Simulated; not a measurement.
# O4Cu2Ag2, PBE +U: a self-consistent calculation at fixed positions

Program: an electronic-structure code (development build), plane waves with its own PAW datasets. The cell matches entry 1509290 of the Crystallography Open Database, at 0.980 times its volume per atom.

## Input

Lengths are in Å, energies in eV and positions fractional. Keys for the starting density, mixing and convergence are left out.

```yaml
crystal:
  lattice:
    - [5.82591646, 0.0, 0.0]
    - [0.0, 2.78716722, 0.0]
    - [-1.87578082, 0.0, 5.73691423]
  atoms:
    - { symbol: O, position: [0.2969, 0.504, 0.3561], spin: 0.0 }
    - { symbol: O, position: [0.7031, 0.004, 0.1439], spin: 0.0 }
    - { symbol: O, position: [0.7031, 0.496, 0.6439], spin: 0.0 }
    - { symbol: O, position: [0.2969, 0.996, 0.8561], spin: 0.0 }
    - { symbol: Cu, position: [0.5, 0.0, 0.5], spin: 1.0 }
    - { symbol: Cu, position: [0.5, 0.5, 0.0], spin: 1.0 }
    - { symbol: Ag, position: [0.0, 0.0, 0.0], spin: 0.0 }
    - { symbol: Ag, position: [0.0, 0.5, 0.5], spin: 0.0 }
kpoints:
  mp_grid: { grid: [3, 6, 3], shift: [0.5, 0.0, 0.0] }
magnetization:
  spin_polarized: true
scf:
  occupations: { method: gaussian, width: 0.0487 }
hamiltonian:
  pseudopotentials: { kind: paw }
  xc: pbe
  hubbard:
    projectors: all-electron-ortho-atomic
    sites: [{ species: Cu, l: d, u_eff: 6.61 }]
total_charge: -1
basis:
  ecutwfc: 420
```

## Result

- Free energy: -30678.5285 eV per cell, -3834.8161 eV per atom (its zero depends on the PAW datasets)
- Energy extrapolated to zero smearing: -30678.5271 eV per cell
- Valence electrons: 101
- k-points at the start of the run: 20
- Spin: collinear
- Total spin moment of the cell: about 1.0 μB

Electrons near each atom are the smooth valence density's integral over a sphere (radii in Å: O 0.95, Cu 1.40, Ag 1.40). The spheres may overlap, only waves up to 11 Å⁻¹ are summed, and the values aren't ionic charges. The spin moments are the program's own, from other spheres that don't overlap.

| Atom | Electrons | Spin moment, μB |
|---|---|---|
| O 1 | 5.67 | 0.04 |
| O 2 | 5.67 | 0.04 |
| O 3 | 5.67 | 0.04 |
| O 4 | 5.67 | 0.04 |
| Cu 5 | 19.78 | 0.40 |
| Cu 6 | 19.78 | 0.40 |
| Ag 7 | 18.17 | -0.02 |
| Ag 8 | 18.17 | -0.02 |

Long-wave Fourier components of the smooth valence density, as its integral over the cell times exp(-iG·r), in electrons:

| h k l | d, Å | Re | Im |
|---|---|---|---|
| 1 0 0 | 5.537 | -7.80 | 0.00 |
| 1 0 -2 | 2.949 | -18.8 | 0.00 |
| 0 0 2 | 2.869 | 48.7 | 0.00 |
| 2 0 0 | 2.769 | 37.7 | 0.00 |
| 0 1 1 | 2.507 | 4.82 | 0.00 |
| 0 1 -1 | 2.507 | 4.82 | 0.00 |
| 1 1 0 | 2.490 | 0.37 | 0.00 |
| 1 -1 0 | 2.490 | -0.37 | 0.00 |
| 1 1 -1 | 2.410 | 32.9 | 0.00 |
| 1 -1 -1 | 2.410 | 32.9 | 0.00 |
| 2 0 -2 | 2.399 | 57.7 | 0.00 |
| 1 0 2 | 2.275 | 8.74 | 0.00 |
| 1 1 1 | 2.175 | 50.7 | 0.00 |
| 1 -1 1 | 2.175 | 50.7 | 0.00 |

This state isn't known to be the ground state.
